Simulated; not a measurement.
# CsCrP2S7, PBE: a self-consistent calculation at fixed positions

Program: an electronic-structure code (development build), plane waves with its own PAW datasets. The cell matches entry 2228057 of the Crystallography Open Database, at 1.046 times its volume per atom.

## Input

Lengths are in Å, energies in eV and positions fractional. Keys for the starting density, mixing and convergence are left out.

```yaml
crystal:
  lattice:
    - [4.35838943, 4.84535634, 0.0]
    - [4.35838943, -4.84535634, 0.0]
    - [0.90298508, 0.0, -6.79290931]
  atoms:
    - { symbol: Cs, position: [0.89716, 0.10284, 0.0] }
    - { symbol: Cr, position: [0.48837, 0.51163, 0.5], spin: 3.0 }
    - { symbol: P, position: [0.94007, 0.66113, 0.5753] }
    - { symbol: P, position: [0.33887, 0.05993, 0.4247] }
    - { symbol: S, position: [0.67587, 0.64289, 0.7663] }
    - { symbol: S, position: [0.35711, 0.32413, 0.2337] }
    - { symbol: S, position: [0.84387, 0.52393, 0.3352] }
    - { symbol: S, position: [0.47607, 0.15613, 0.6648] }
    - { symbol: S, position: [0.17438, 0.54942, 0.7166] }
    - { symbol: S, position: [0.45058, 0.82562, 0.2834] }
    - { symbol: S, position: [0.0073, 0.9927, 0.5] }
kpoints:
  mp_grid: { grid: [3, 3, 3], shift: [0.5, 0.5, 0.0] }
magnetization:
  spin_polarized: true
scf:
  occupations: { method: fermi_dirac }
hamiltonian:
  pseudopotentials: { kind: paw }
  xc: pbe
basis:
  ecutwfc: 420
```

## Result

- Free energy: -16880.6829 eV per cell, -1534.6075 eV per atom (its zero depends on the PAW datasets)
- Energy extrapolated to zero smearing: -16880.6824 eV per cell
- Valence electrons: 75
- k-points at the start of the run: 10
- Spin: collinear
- Total spin moment of the cell: about 3.0 μB

Electrons near each atom are the smooth valence density's integral over a sphere (radii in Å: Cs 1.40, Cr 1.40, P 1.39, S 1.32). The spheres may overlap, only waves up to 11 Å⁻¹ are summed, and the values aren't ionic charges. The spin moments are the program's own, from other spheres that don't overlap.

| Atom | Electrons | Spin moment, μB |
|---|---|---|
| Cs 1 | 6.68 | 0.00 |
| Cr 2 | 13.24 | 2.67 |
| P 3 | 5.43 | 0.01 |
| P 4 | 5.43 | 0.01 |
| S 5 | 5.42 | -0.01 |
| S 6 | 5.42 | -0.01 |
| S 7 | 5.41 | -0.01 |
| S 8 | 5.41 | -0.01 |
| S 9 | 5.44 | -0.01 |
| S 10 | 5.44 | -0.01 |
| S 11 | 5.44 | 0.01 |

Long-wave Fourier components of the smooth valence density, as its integral over the cell times exp(-iG·r), in electrons:

| h k l | d, Å | Re | Im |
|---|---|---|---|
| 0 0 1 | 6.793 | -24.2 | 0.00 |
| 1 0 0 | 6.449 | -10.6 | -0.91 |
| 0 1 0 | 6.449 | -10.6 | 0.91 |
| 0 1 1 | 4.925 | 8.81 | -8.58 |
| 1 0 1 | 4.925 | 8.81 | 8.58 |
| 1 -1 0 | 4.845 | 14.8 | -3.09 |
| 1 0 -1 | 4.463 | 13.9 | 2.10 |
| 0 1 -1 | 4.463 | 13.9 | -2.10 |
| 1 1 0 | 4.320 | 5.34 | 0.00 |
| 1 -1 1 | 3.945 | -8.84 | 9.81 |
| 1 -1 -1 | 3.945 | -8.84 | 9.81 |
| 1 1 1 | 3.885 | -10.2 | 0.00 |
| 1 1 -1 | 3.446 | 1.11 | 0.00 |
| 0 0 2 | 3.397 | 4.26 | 0.00 |

This state isn't known to be the ground state.
